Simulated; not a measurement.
# ScSnCuAl3P3, r2SCAN: a self-consistent calculation at fixed positions

Program: an electronic-structure code (development build), plane waves with its own PAW datasets. The cell is a stack of two films. It was generated, and needn't be a real material.

## Input

Lengths are in Å, energies in eV and positions fractional. Keys for the starting density, mixing and convergence are left out.

```yaml
crystal:
  lattice:
    - [4.130561, -0.146144, -0.079614]
    - [2.191845, -3.744679, -0.011871]
    - [-0.251157, -0.101762, 13.210028]
  atoms:
    - { symbol: Sc, position: [0.725039, 0.295738, 0.148528] }
    - { symbol: Sn, position: [0.443924, 0.889635, 0.070023] }
    - { symbol: Cu, position: [0.093856, 0.574724, 0.247673] }
    - { symbol: Al, position: [0.621626, 0.266229, 0.420095] }
    - { symbol: Al, position: [0.969109, 0.639705, 0.627912] }
    - { symbol: Al, position: [0.348942, 0.9323, 0.856122] }
    - { symbol: P, position: [0.965276, 0.612773, 0.467548] }
    - { symbol: P, position: [0.411596, 0.900103, 0.667907] }
    - { symbol: P, position: [0.681421, 0.322711, 0.891953] }
kpoints:
  mp_grid: { grid: [5, 5, 2], shift: [0.0, 0.0, 0.5] }
magnetization:
  spin_polarized: false
scf:
  occupations: { method: methfessel_paxton, width: 0.084 }
  lower_state_search: "off"
hamiltonian:
  pseudopotentials: { kind: paw }
  xc: r2scan
basis:
  ecutwfc: 500
```

## Result

- Free energy: -18707.1613 eV per cell, -2078.5735 eV per atom (its zero depends on the PAW datasets)
- Energy extrapolated to zero smearing: -18707.1597 eV per cell
- Valence electrons: 68
- k-points at the start of the run: 25
- Spin: not polarised

Electrons near each atom are the smooth valence density's integral over a sphere (radii in Å: Sc 1.40, Sn 1.40, Cu 1.40, Al 1.40, P 1.39). The spheres may overlap, only waves up to 11 Å⁻¹ are summed, and the values aren't ionic charges.

| Atom | Electrons |
|---|---|
| Sc 1 | 9.77 |
| Sn 2 | 12.49 |
| Cu 3 | 18.30 |
| Al 4 | 1.88 |
| Al 5 | 2.55 |
| Al 6 | 2.15 |
| P 7 | 4.75 |
| P 8 | 4.70 |
| P 9 | 4.46 |

Long-wave Fourier components of the smooth valence density, as its integral over the cell times exp(-iG·r), in electrons:

| h k l | d, Å | Re | Im |
|---|---|---|---|
| 0 0 1 | 13.201 | 12.9 | -24.0 |
| 0 0 2 | 6.601 | -9.80 | -15.4 |
| 0 0 3 | 4.400 | -6.95 | 4.69 |
| 1 1 0 | 3.705 | -6.26 | 3.56 |
| 0 1 0 | 3.664 | -9.77 | 7.37 |
| 1 1 -1 | 3.592 | -8.06 | -13.3 |
| 0 1 1 | 3.547 | 9.30 | 12.0 |
| 1 1 1 | 3.543 | 16.6 | -4.83 |
| 0 1 -1 | 3.515 | 2.47 | -16.3 |
| 1 0 0 | 3.489 | 2.04 | -3.39 |
| 1 0 -1 | 3.408 | -6.39 | 12.6 |
| 1 0 1 | 3.339 | -14.2 | -8.54 |
| 0 0 4 | 3.300 | 4.73 | 0.65 |
| 1 1 -2 | 3.268 | 9.70 | -15.5 |

This state isn't known to be the ground state.
